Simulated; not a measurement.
# Rb2FeMoO6, r2SCAN: a self-consistent calculation at fixed positions

Program: an electronic-structure code (development build), plane waves with its own PAW datasets. The cell is a known structure type with other elements put in, then strained and with its atoms displaced. It was generated, and needn't be a real material.

## Input

Lengths are in Å, energies in eV and positions fractional. Keys for the starting density, mixing and convergence are left out.

```yaml
crystal:
  lattice:
    - [0.023207, 4.256825, 4.206852]
    - [4.309824, -0.02888, 4.258939]
    - [4.281922, 4.281011, -0.000978]
  atoms:
    - { symbol: Rb, position: [0.262603, 0.21311, 0.237225] }
    - { symbol: Rb, position: [0.717505, 0.738648, 0.773021] }
    - { symbol: Fe, position: [0.49858, 0.484021, 0.524876], spin: 4.0 }
    - { symbol: Mo, position: [0.968376, 0.000446, 0.030299], spin: 2.0 }
    - { symbol: O, position: [0.772359, 0.216271, 0.308428] }
    - { symbol: O, position: [0.191176, 0.77927, 0.2537] }
    - { symbol: O, position: [0.270651, 0.71295, 0.764725] }
    - { symbol: O, position: [0.759164, 0.245204, 0.733895] }
    - { symbol: O, position: [0.227245, 0.232817, 0.802186] }
    - { symbol: O, position: [0.805369, 0.727418, 0.225073] }
kpoints:
  mp_grid: { grid: [4, 4, 4], shift: [0.5, 0.5, 0.0] }
magnetization:
  spin_polarized: true
scf:
  occupations: { method: gaussian, width: 0.0956 }
hamiltonian:
  pseudopotentials: { kind: paw }
  xc: r2scan
basis:
  ecutwfc: 500
```

## Result

- Free energy: -19419.5940 eV per cell, -1941.9594 eV per atom (its zero depends on the PAW datasets)
- Energy extrapolated to zero smearing: -19419.5851 eV per cell
- Valence electrons: 84
- k-points at the start of the run: 32
- Spin: collinear
- Total spin moment of the cell: about 6.0 μB

Electrons near each atom are the smooth valence density's integral over a sphere (radii in Å: Rb 1.40, Fe 1.40, Mo 1.40, O 0.95). The spheres may overlap, only waves up to 11 Å⁻¹ are summed, and the values aren't ionic charges. The spin moments are the program's own, from other spheres that don't overlap.

| Atom | Electrons | Spin moment, μB |
|---|---|---|
| Rb 1 | 7.52 | 0.00 |
| Rb 2 | 7.50 | 0.00 |
| Fe 3 | 15.07 | 3.82 |
| Mo 4 | 12.71 | -0.07 |
| O 5 | 5.55 | 0.30 |
| O 6 | 5.60 | 0.15 |
| O 7 | 5.50 | 0.59 |
| O 8 | 5.56 | 0.35 |
| O 9 | 5.54 | 0.41 |
| O 10 | 5.62 | 0.08 |

Long-wave Fourier components of the smooth valence density, as its integral over the cell times exp(-iG·r), in electrons:

| h k l | d, Å | Re | Im |
|---|---|---|---|
| 0 1 0 | 4.969 | -0.98 | -1.45 |
| 0 0 1 | 4.926 | -1.08 | 0.16 |
| 1 1 1 | 4.924 | -4.94 | 0.88 |
| 1 0 0 | 4.888 | 0.00 | 1.90 |
| 0 1 1 | 4.284 | 21.1 | -3.92 |
| 1 0 1 | 4.283 | 20.6 | -9.98 |
| 1 1 0 | 4.233 | 21.5 | 2.34 |
| 1 -1 0 | 3.030 | 18.4 | -1.09 |
| 0 1 -1 | 3.030 | 16.9 | 9.02 |
| 1 2 1 | 3.029 | 17.7 | 2.46 |
| 1 1 2 | 3.027 | 18.2 | -2.06 |
| 1 0 -1 | 2.993 | 17.6 | 5.77 |
| 2 1 1 | 2.992 | 18.0 | -0.30 |
| 0 2 1 | 2.593 | -4.42 | -2.49 |

This state isn't known to be the ground state.
